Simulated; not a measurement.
# V2O8Co4, PBE +U: a self-consistent calculation at fixed positions

Program: an electronic-structure code (development build), plane waves with its own PAW datasets. The cell is a known structure type with other elements put in, at an estimated volume. It was generated, and needn't be a real material.

## Input

Lengths are in Å, energies in eV and positions fractional. Keys for the starting density, mixing and convergence are left out.

```yaml
crystal:
  lattice:
    - [-2.88172549, 2.88172549, 4.06765394]
    - [2.88172549, -2.88172549, 4.06765394]
    - [2.88172549, 2.88172549, -4.06765394]
  atoms:
    - { symbol: V, position: [0.875, 0.125, 0.75] }
    - { symbol: V, position: [0.125, 0.875, 0.25] }
    - { symbol: O, position: [0.2598, 0.7415, 0.5183] }
    - { symbol: O, position: [0.7415, 0.7232, 0.4817] }
    - { symbol: O, position: [0.7232, 0.7415, 0.9817] }
    - { symbol: O, position: [0.7415, 0.2598, 0.0183] }
    - { symbol: O, position: [0.7402, 0.2585, 0.4817] }
    - { symbol: O, position: [0.2585, 0.7402, 0.9817] }
    - { symbol: O, position: [0.2768, 0.2585, 0.0183] }
    - { symbol: O, position: [0.2585, 0.2768, 0.5183] }
    - { symbol: Co, position: [0.5, 0.5, 0.0] }
    - { symbol: Co, position: [0.5, 0.0, 0.0] }
    - { symbol: Co, position: [0.0, 0.5, 0.5] }
    - { symbol: Co, position: [0.5, 0.5, 0.5] }
kpoints:
  mp_grid: { grid: [4, 4, 5], shift: [0.5, 0.5, 0.5] }
magnetization:
  spin_polarized: true
scf:
  occupations: { method: fermi_dirac, width: 0.0775 }
hamiltonian:
  pseudopotentials: { kind: paw }
  xc: pbe
  hubbard:
    projectors: all-electron-ortho-atomic
    sites:
      - { species: Co, l: d, u: 5.83, j: 0.47 }
      - { species: V, l: d, u: 3.34, j: 0.95 }
basis:
  ecutwfc: 420
```

## Result

- Free energy: -30856.9977 eV per cell, -2204.0713 eV per atom (its zero depends on the PAW datasets)
- Energy extrapolated to zero smearing: -30856.9524 eV per cell
- Valence electrons: 142
- k-points at the start of the run: 40 (the crystal's symmetry wasn't imposed)
- Spin: collinear
- Total spin moment of the cell: about 14.0 μB

Electrons near each atom are the smooth valence density's integral over a sphere (radii in Å: V 1.40, O 0.95, Co 1.39). The spheres may overlap, only waves up to 11 Å⁻¹ are summed, and the values aren't ionic charges. The spin moments are the program's own, from other spheres that don't overlap.

| Atom | Electrons | Spin moment, μB |
|---|---|---|
| V 1 | 13.02 | 1.24 |
| V 2 | 13.02 | 1.24 |
| O 3 | 5.82 | 0.00 |
| O 4 | 5.82 | 0.01 |
| O 5 | 5.82 | 0.01 |
| O 6 | 5.81 | -0.01 |
| O 7 | 5.82 | 0.00 |
| O 8 | 5.81 | -0.01 |
| O 9 | 5.82 | 0.01 |
| O 10 | 5.82 | 0.01 |
| Co 11 | 17.29 | 2.43 |
| Co 12 | 17.29 | 2.42 |
| Co 13 | 17.29 | 2.42 |
| Co 14 | 17.29 | 2.43 |

Long-wave Fourier components of the smooth valence density, as its integral over the cell times exp(-iG·r), in electrons:

| h k l | d, Å | Re | Im |
|---|---|---|---|
| 0 1 0 | 4.703 | -18.2 | 0.00 |
| 0 1 -1 | 4.703 | 18.3 | 0.00 |
| 1 0 0 | 4.703 | -18.2 | 0.00 |
| 1 0 -1 | 4.703 | -18.3 | 0.00 |
| 1 -1 1 | 2.882 | -16.4 | 0.00 |
| 1 -1 -1 | 2.882 | 16.4 | 0.00 |
| 0 2 -1 | 2.879 | -16.4 | 0.00 |
| 1 1 0 | 2.879 | 16.4 | 0.00 |
| 1 1 -2 | 2.879 | -16.3 | 0.00 |
| 2 0 -1 | 2.879 | 16.4 | 0.00 |
| 0 1 1 | 2.457 | 31.4 | 0.00 |
| 0 1 -2 | 2.457 | -31.5 | 0.00 |
| 1 0 1 | 2.457 | -31.3 | 0.00 |
| 1 0 -2 | 2.457 | -31.5 | 0.00 |

This state isn't known to be the ground state.
